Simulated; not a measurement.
# Yb2Si4, r2SCAN: a self-consistent calculation at fixed positions

Program: an electronic-structure code (development build), plane waves with its own PAW datasets. The cell matches entry 1540298 of the Crystallography Open Database, at 1.050 times its volume per atom.

## Input

Lengths are in Å, energies in eV and positions fractional. Keys for the starting density, mixing and convergence are left out.

```yaml
crystal:
  lattice:
    - [3.83276455, 0.0, 0.0]
    - [-3.83276455, 6.63853928, 0.0]
    - [0.0, 0.0, 4.16512043]
  atoms:
    - { symbol: Yb, position: [0.0, 0.0, 0.0] }
    - { symbol: Yb, position: [0.0, 0.5, 0.0] }
    - { symbol: Si, position: [0.3333, 0.33335, 0.5] }
    - { symbol: Si, position: [0.3333, 0.83335, 0.5] }
    - { symbol: Si, position: [0.6666, 0.16665, 0.5] }
    - { symbol: Si, position: [0.6666, 0.66665, 0.5] }
kpoints:
  mp_grid: { grid: [5, 3, 4], shift: [0.5, 0.5, 0.0] }
magnetization:
  spin_polarized: true
scf:
  occupations: { method: fermi_dirac, width: 0.0256 }
hamiltonian:
  pseudopotentials: { kind: paw }
  xc: r2scan
basis:
  ecutwfc: 500
```

## Result

- Free energy: -30170.6920 eV per cell, -5028.4487 eV per atom (its zero depends on the PAW datasets)
- Energy extrapolated to zero smearing: -30170.6891 eV per cell
- Valence electrons: 64
- k-points at the start of the run: 24
- Spin: collinear, with every site's spin moment under 0.01 μB

Electrons near each atom are the smooth valence density's integral over a sphere (radii in Å: Yb 1.40, Si 1.40). The spheres may overlap, only waves up to 11 Å⁻¹ are summed, and the values aren't ionic charges.

| Atom | Electrons |
|---|---|
| Yb 1 | 22.16 |
| Yb 2 | 22.16 |
| Si 3 | 3.93 |
| Si 4 | 3.93 |
| Si 5 | 3.93 |
| Si 6 | 3.93 |

Long-wave Fourier components of the smooth valence density, as its integral over the cell times exp(-iG·r), in electrons:

| h k l | d, Å | Re | Im |
|---|---|---|---|
| 0 0 1 | 4.165 | 30.2 | 0.00 |
| 1 0 0 | 3.319 | 31.9 | 0.00 |
| 1 -2 0 | 3.319 | 31.9 | 0.00 |
| 0 2 0 | 3.319 | 31.9 | 0.00 |
| 1 0 1 | 2.596 | 31.2 | 0.00 |
| 1 0 -1 | 2.596 | 31.2 | 0.00 |
| 1 -2 1 | 2.596 | 31.2 | 0.00 |
| 1 -2 -1 | 2.596 | 31.2 | 0.00 |
| 0 2 1 | 2.596 | 31.2 | 0.00 |
| 0 2 -1 | 2.596 | 31.2 | 0.00 |
| 0 0 2 | 2.083 | 25.1 | 0.00 |
| 2 -2 0 | 1.916 | 22.4 | 0.00 |
| 1 2 0 | 1.916 | 22.4 | 0.00 |
| 1 -4 0 | 1.916 | 22.4 | 0.00 |

This state isn't known to be the ground state.
